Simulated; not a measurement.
# Yb2S4Li2, PBE +U: a self-consistent calculation at fixed positions

Program: an electronic-structure code (development build), plane waves with its own PAW datasets. The cell is a known structure type with other elements put in, at an estimated volume. It was generated, and needn't be a real material.

## Input

Lengths are in Å, energies in eV and positions fractional. Keys for the starting density, mixing and convergence are left out.

```yaml
crystal:
  lattice:
    - [0.0, 6.61985997, 0.0]
    - [-1.91098975, 1.10331304, 6.39094214]
    - [1.91098975, 1.10331304, 6.39094214]
  atoms:
    - { symbol: Yb, position: [0.0, 0.0, 0.0], spin: 1.0 }
    - { symbol: Yb, position: [0.5, 0.5, 0.5], spin: -1.0 }
    - { symbol: S, position: [0.371255, 0.886235, 0.886235], spin: 0.0 }
    - { symbol: S, position: [0.871255, 0.386235, 0.386235], spin: 0.0 }
    - { symbol: S, position: [0.128745, 0.613765, 0.613765], spin: 0.0 }
    - { symbol: S, position: [0.628745, 0.113765, 0.113765], spin: 0.0 }
    - { symbol: Li, position: [0.25, 0.25, 0.25], spin: 0.0 }
    - { symbol: Li, position: [0.75, 0.75, 0.75], spin: 0.0 }
kpoints:
  mp_grid: { grid: [3, 5, 5], shift: [0.5, 0.0, 0.0] }
magnetization:
  spin_polarized: true
scf:
  occupations: { method: fermi_dirac }
hamiltonian:
  pseudopotentials: { kind: paw }
  xc: pbe
  hubbard:
    projectors: all-electron-ortho-atomic
    sites: [{ species: Yb, l: f, u_eff: 2.14 }]
basis:
  ecutwfc: 420
```

## Result

- Free energy: -31619.3549 eV per cell, -3952.4194 eV per atom (its zero depends on the PAW datasets)
- Energy extrapolated to zero smearing: -31619.2859 eV per cell
- Valence electrons: 78
- k-points at the start of the run: 24
- Spin: collinear
- Total spin moment of the cell: about 0.0 μB

Electrons near each atom are the smooth valence density's integral over a sphere (radii in Å: Yb 1.40, S 1.32, Li 1.40). The spheres may overlap, only waves up to 11 Å⁻¹ are summed, and the values aren't ionic charges. The spin moments are the program's own, from other spheres that don't overlap.

| Atom | Electrons | Spin moment, μB |
|---|---|---|
| Yb 1 | 22.12 | 0.65 |
| Yb 2 | 22.12 | -0.65 |
| S 3 | 5.42 | -0.02 |
| S 4 | 5.42 | 0.02 |
| S 5 | 5.42 | 0.02 |
| S 6 | 5.42 | -0.02 |
| Li 7 | 2.42 | 0.00 |
| Li 8 | 2.42 | 0.00 |

Long-wave Fourier components of the smooth valence density, as its integral over the cell times exp(-iG·r), in electrons:

| h k l | d, Å | Re | Im |
|---|---|---|---|
| 0 1 1 | 6.391 | 41.0 | 0.00 |
| 1 0 1 | 3.262 | 29.9 | 0.00 |
| 1 1 0 | 3.262 | 29.9 | 0.00 |
| 2 0 0 | 3.262 | 29.9 | 0.00 |
| 0 2 2 | 3.196 | 26.3 | 0.00 |
| 1 0 -1 | 3.129 | 25.7 | 0.00 |
| 1 -1 0 | 3.129 | 25.7 | 0.00 |
| 2 1 1 | 3.129 | 25.7 | 0.00 |
| 1 1 2 | 2.724 | 42.9 | 0.00 |
| 1 2 1 | 2.724 | 42.9 | 0.00 |
| 2 -1 -1 | 2.724 | 42.9 | 0.00 |
| 2 2 2 | 2.506 | 23.9 | 0.00 |
| 1 -2 -1 | 2.506 | 23.9 | 0.00 |
| 1 -1 -2 | 2.506 | 23.9 | 0.00 |

This state isn't known to be the ground state.
